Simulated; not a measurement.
# Ni2Mn6N2, r2SCAN: a self-consistent calculation at fixed positions

Program: an electronic-structure code (development build), plane waves with its own PAW datasets. The cell matches entry 1009044 of the Crystallography Open Database, at 0.999 times its volume per atom.

## Input

Lengths are in Å, energies in eV and positions fractional. Keys for the starting density, mixing and convergence are left out.

```yaml
crystal:
  lattice:
    - [7.768624, 0.0, 0.0]
    - [0.0, 3.884312, 0.0]
    - [0.0, 0.0, 3.884312]
  symmetry: { detect: false, time_reversal: true }
  atoms:
    - { symbol: Ni, position: [0.0, 0.0, 0.0], spin: 2.0 }
    - { symbol: Ni, position: [0.5, 0.0, 0.0], spin: 2.0 }
    - { symbol: Mn, position: [0.0, 0.5, 0.5], spin: 4.5 }
    - { symbol: Mn, position: [0.5, 0.5, 0.5], spin: 4.5 }
    - { symbol: Mn, position: [0.25, 0.0, 0.5], spin: 4.5 }
    - { symbol: Mn, position: [0.75, 0.0, 0.5], spin: 4.5 }
    - { symbol: Mn, position: [0.25, 0.5, 0.0], spin: 4.5 }
    - { symbol: Mn, position: [0.75, 0.5, 0.0], spin: 4.5 }
    - { symbol: "N", position: [0.25, 0.5, 0.5] }
    - { symbol: "N", position: [0.75, 0.5, 0.5] }
kpoints:
  mp_grid: { grid: [3, 5, 5], shift: [0.5, 0.5, 0.5] }
magnetization:
  spin_polarized: true
  magnetic_field: -4.3
scf:
  occupations: { method: fermi_dirac }
  lower_state_search: standard
hamiltonian:
  pseudopotentials: { kind: paw }
  xc: r2scan
basis:
  ecutwfc: 500
```

## Result

- Free energy: -35887.7460 eV per cell, -3588.7746 eV per atom (its zero depends on the PAW datasets)
- Energy extrapolated to zero smearing: -35887.6753 eV per cell
- Valence electrons: 136
- k-points at the start of the run: 38
- Spin: collinear
- Total spin moment of the cell: about -14.7 μB

Electrons near each atom are the smooth valence density's integral over a sphere (radii in Å: Ni 1.38, Mn 1.40, N 1.02). The spheres may overlap, only waves up to 11 Å⁻¹ are summed, and the values aren't ionic charges. The spin moments are the program's own, from other spheres that don't overlap.

| Atom | Electrons | Spin moment, μB |
|---|---|---|
| Ni 1 | 17.62 | -0.59 |
| Ni 2 | 17.62 | -0.59 |
| Mn 3 | 14.85 | -3.05 |
| Mn 4 | 14.85 | -3.05 |
| Mn 5 | 14.86 | -3.08 |
| Mn 6 | 14.82 | 3.11 |
| Mn 7 | 14.85 | -3.13 |
| Mn 8 | 14.86 | -3.01 |
| N 9 | 5.28 | 0.08 |
| N 10 | 5.29 | 0.01 |

Long-wave Fourier components of the smooth valence density, as its integral over the cell times exp(-iG·r), in electrons:

| h k l | d, Å | Re | Im |
|---|---|---|---|
| 1 0 0 | 7.769 | 0.00 | -0.03 |
| 0 0 1 | 3.884 | -1.16 | 0.00 |
| 0 1 0 | 3.884 | -1.24 | 0.00 |
| 2 0 0 | 3.884 | -1.17 | 0.00 |
| 1 1 0 | 3.474 | 0.00 | -0.05 |
| 1 -1 0 | 3.474 | 0.00 | -0.05 |
| 0 1 1 | 2.747 | 12.7 | 0.00 |
| 0 1 -1 | 2.747 | 12.7 | 0.00 |
| 2 0 1 | 2.747 | 12.7 | 0.00 |
| 2 0 -1 | 2.747 | 12.7 | 0.00 |
| 2 1 0 | 2.747 | 12.7 | 0.00 |
| 2 -1 0 | 2.747 | 12.7 | 0.00 |
| 3 0 0 | 2.590 | 0.00 | -0.05 |
| 1 1 1 | 2.590 | 0.00 | 0.05 |

This state isn't known to be the ground state.
